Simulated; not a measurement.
# Tb6Sb2, PBE: a self-consistent calculation at fixed positions

Program: an electronic-structure code (development build), plane waves with its own PAW datasets. The cell is a known structure type with other elements put in, at an estimated volume. It was generated, and needn't be a real material.

## Input

Lengths are in Å, energies in eV and positions fractional. Keys for the starting density, mixing and convergence are left out.

```yaml
crystal:
  lattice:
    - [4.01379952, 4.01379952, 8.02759903]
    - [8.02759903, 4.01379952, 4.01379952]
    - [4.01379952, 8.02759903, 4.01379952]
  atoms:
    - { symbol: Tb, position: [0.125, 0.125, 0.125], spin: 6.0 }
    - { symbol: Tb, position: [0.625, 0.625, 0.625], spin: 6.0 }
    - { symbol: Tb, position: [0.375, 0.375, 0.375], spin: 6.0 }
    - { symbol: Tb, position: [0.875, 0.875, 0.875], spin: 6.0 }
    - { symbol: Sb, position: [0.0, 0.0, 0.0] }
    - { symbol: Sb, position: [0.5, 0.5, 0.5] }
    - { symbol: Tb, position: [0.25, 0.25, 0.25], spin: 6.0 }
    - { symbol: Tb, position: [0.75, 0.75, 0.75], spin: 6.0 }
kpoints:
  mp_grid: { grid: [4, 4, 4], shift: [0.5, 0.5, 0.5] }
magnetization:
  spin_polarized: true
scf:
  occupations: { method: fermi_dirac }
hamiltonian:
  pseudopotentials: { kind: paw }
  xc: pbe
basis:
  ecutwfc: 420
```

## Result

- Free energy: -72633.8046 eV per cell, -9079.2256 eV per atom (its zero depends on the PAW datasets)
- Energy extrapolated to zero smearing: -72633.1572 eV per cell
- Valence electrons: 144
- k-points at the start of the run: 10
- Spin: collinear
- Total spin moment of the cell: about 36.8 μB

Electrons near each atom are the smooth valence density's integral over a sphere (radii in Å: Tb 1.40, Sb 1.40). The spheres may overlap, only waves up to 11 Å⁻¹ are summed, and the values aren't ionic charges. The spin moments are the program's own, from other spheres that don't overlap.

| Atom | Electrons | Spin moment, μB |
|---|---|---|
| Tb 1 | 16.72 | 5.94 |
| Tb 2 | 16.72 | 5.94 |
| Tb 3 | 16.72 | 5.94 |
| Tb 4 | 16.72 | 5.94 |
| Sb 5 | 12.99 | -0.05 |
| Sb 6 | 12.99 | -0.05 |
| Tb 7 | 16.78 | 5.98 |
| Tb 8 | 16.78 | 5.98 |

Long-wave Fourier components of the smooth valence density, as its integral over the cell times exp(-iG·r), in electrons:

| h k l | d, Å | Re | Im |
|---|---|---|---|
| 2 2 2 | 4.635 | -6.28 | 0.00 |
| 1 0 1 | 4.635 | -6.27 | 0.00 |
| 0 1 1 | 4.635 | -6.27 | 0.00 |
| 1 1 0 | 4.635 | -6.27 | 0.00 |
| 1 1 2 | 4.014 | -5.98 | 0.00 |
| 1 2 1 | 4.014 | -5.98 | 0.00 |
| 2 1 1 | 4.014 | -5.98 | 0.00 |
| 2 3 3 | 2.838 | 83.0 | 0.00 |
| 3 2 3 | 2.838 | 83.0 | 0.00 |
| 3 3 2 | 2.838 | 83.0 | 0.00 |
| 0 1 -1 | 2.838 | 83.0 | 0.00 |
| 1 0 -1 | 2.838 | 83.0 | 0.00 |
| 1 -1 0 | 2.838 | 83.0 | 0.00 |
| 4 3 3 | 2.420 | -4.81 | 0.00 |

A later search on this cell and these settings reached a state 1.8 meV per atom lower, so the state above isn't the ground state. An open f shell has many self-consistent states, and a run often ends in a higher one.
